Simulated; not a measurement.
# CrF6K2Na, PBE: a self-consistent calculation at fixed positions

Program: an electronic-structure code (development build), plane waves with its own PAW datasets. The cell is strained, with displaced atoms. It was generated, and needn't be a real material.

## Input

Lengths are in Å, energies in eV and positions fractional. Keys for the starting density, mixing and convergence are left out.

```yaml
crystal:
  lattice:
    - [-0.127095, 4.152676, 4.059599]
    - [3.972996, 0.019095, 3.913409]
    - [4.217849, 4.251338, -0.225758]
  atoms:
    - { symbol: Cr, position: [0.017134, 0.977863, 0.001394] }
    - { symbol: F, position: [0.777703, 0.229543, 0.222824] }
    - { symbol: F, position: [0.241267, 0.756517, 0.216901] }
    - { symbol: F, position: [0.213292, 0.785592, 0.780233] }
    - { symbol: F, position: [0.77392, 0.230125, 0.766227] }
    - { symbol: F, position: [0.235609, 0.231285, 0.761619] }
    - { symbol: F, position: [0.771355, 0.778949, 0.236268] }
    - { symbol: K, position: [0.248944, 0.245546, 0.248998] }
    - { symbol: K, position: [0.753609, 0.769051, 0.735553] }
    - { symbol: Na, position: [0.50184, 0.510401, 0.493194] }
kpoints:
  mp_grid: { grid: [4, 4, 4], shift: [0.0, 0.0, 0.0] }
magnetization:
  spin_polarized: false
scf:
  occupations: { method: fermi_dirac }
  lower_state_search: "off"
hamiltonian:
  pseudopotentials: { kind: paw }
  xc: pbe
basis:
  ecutwfc: 420
```

## Result

- Free energy: -12799.1078 eV per cell, -1279.9108 eV per atom (its zero depends on the PAW datasets)
- Energy extrapolated to zero smearing: -12798.9047 eV per cell
- Valence electrons: 83
- k-points at the start of the run: 36
- Spin: not polarised

Electrons near each atom are the smooth valence density's integral over a sphere (radii in Å: Cr 1.40, F 0.96, K 1.40, Na 1.40). The spheres may overlap, only waves up to 11 Å⁻¹ are summed, and the values aren't ionic charges.

| Atom | Electrons |
|---|---|
| Cr 1 | 14.92 |
| F 2 | 6.72 |
| F 3 | 6.75 |
| F 4 | 6.79 |
| F 5 | 6.71 |
| F 6 | 6.72 |
| F 7 | 6.75 |
| K 8 | 7.82 |
| K 9 | 7.82 |
| Na 10 | 8.47 |

Long-wave Fourier components of the smooth valence density, as its integral over the cell times exp(-iG·r), in electrons:

| h k l | d, Å | Re | Im |
|---|---|---|---|
| 0 0 1 | 5.011 | 8.67 | -0.37 |
| 1 0 0 | 4.857 | 9.32 | -1.08 |
| 1 1 1 | 4.656 | 9.61 | 0.41 |
| 0 1 0 | 4.629 | 9.79 | 1.76 |
| 1 0 1 | 4.191 | 18.4 | -1.59 |
| 0 1 1 | 4.145 | 18.7 | 2.75 |
| 1 1 0 | 4.087 | 18.5 | 0.79 |
| 1 0 -1 | 3.050 | 16.0 | -3.07 |
| 1 1 2 | 2.987 | 16.1 | -0.47 |
| 0 1 -1 | 2.951 | 15.1 | -0.17 |
| 1 -1 0 | 2.908 | 15.3 | -1.20 |
| 2 1 1 | 2.901 | 15.4 | -0.49 |
| 1 2 1 | 2.788 | 15.0 | 2.81 |
| 0 1 2 | 2.587 | -0.63 | 1.59 |

This state isn't known to be the ground state.
